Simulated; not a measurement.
# CuZr2Sb3, PBEsol: a self-consistent calculation at fixed positions

Program: an electronic-structure code (development build), plane waves with its own PAW datasets. The cell is strained, with displaced atoms. It was generated, and needn't be a real material.

## Input

Lengths are in Å, energies in eV and positions fractional. Keys for the starting density, mixing and convergence are left out.

```yaml
crystal:
  lattice:
    - [4.000916, -0.008008, 0.025092]
    - [-0.008008, 4.012002, 0.018125]
    - [0.055383, 0.040006, 9.002707]
  atoms:
    - { symbol: Cu, position: [0.020814, 0.033482, 0.030783] }
    - { symbol: Zr, position: [0.925955, 0.460273, 0.792489] }
    - { symbol: Zr, position: [0.511961, 0.040307, 0.295218] }
    - { symbol: Sb, position: [0.497066, 0.439923, 0.020733] }
    - { symbol: Sb, position: [0.055254, 0.561824, 0.390185] }
    - { symbol: Sb, position: [0.456818, 0.924598, 0.647629] }
kpoints:
  mp_grid: { grid: [5, 5, 2], shift: [0.5, 0.0, 0.5] }
magnetization:
  spin_polarized: false
scf:
  occupations: { method: methfessel_paxton, width: 0.0256 }
hamiltonian:
  pseudopotentials: { kind: paw }
  xc: pbesol
basis:
  ecutwfc: 420
```

## Result

- Free energy: -34071.8263 eV per cell, -5678.6377 eV per atom (its zero depends on the PAW datasets)
- Energy extrapolated to zero smearing: -34071.8264 eV per cell
- Valence electrons: 88
- k-points at the start of the run: 25
- Spin: not polarised

Electrons near each atom are the smooth valence density's integral over a sphere (radii in Å: Cu 1.40, Zr 1.40, Sb 1.40). The spheres may overlap, only waves up to 11 Å⁻¹ are summed, and the values aren't ionic charges.

| Atom | Electrons |
|---|---|
| Cu 1 | 18.49 |
| Zr 2 | 9.99 |
| Zr 3 | 9.96 |
| Sb 4 | 13.33 |
| Sb 5 | 13.20 |
| Sb 6 | 13.11 |

Long-wave Fourier components of the smooth valence density, as its integral over the cell times exp(-iG·r), in electrons:

| h k l | d, Å | Re | Im |
|---|---|---|---|
| 0 0 1 | 9.002 | 12.5 | -2.99 |
| 0 0 2 | 4.501 | 11.2 | -0.14 |
| 0 1 0 | 4.012 | 5.33 | -2.19 |
| 1 0 0 | 4.001 | 4.10 | -4.87 |
| 0 1 1 | 3.677 | 1.18 | -14.5 |
| 1 0 1 | 3.673 | 4.23 | 0.18 |
| 0 1 -1 | 3.652 | 6.07 | -11.1 |
| 1 0 -1 | 3.639 | 10.4 | 5.60 |
| 1 0 2 | 3.009 | 7.52 | 8.42 |
| 0 1 2 | 3.008 | 1.63 | -22.8 |
| 0 0 3 | 3.001 | 33.2 | -16.2 |
| 0 1 -2 | 2.982 | 1.50 | 14.6 |
| 1 0 -2 | 2.972 | 10.8 | -17.0 |
| 1 -1 0 | 2.839 | -5.32 | -2.70 |

This state isn't known to be the ground state.
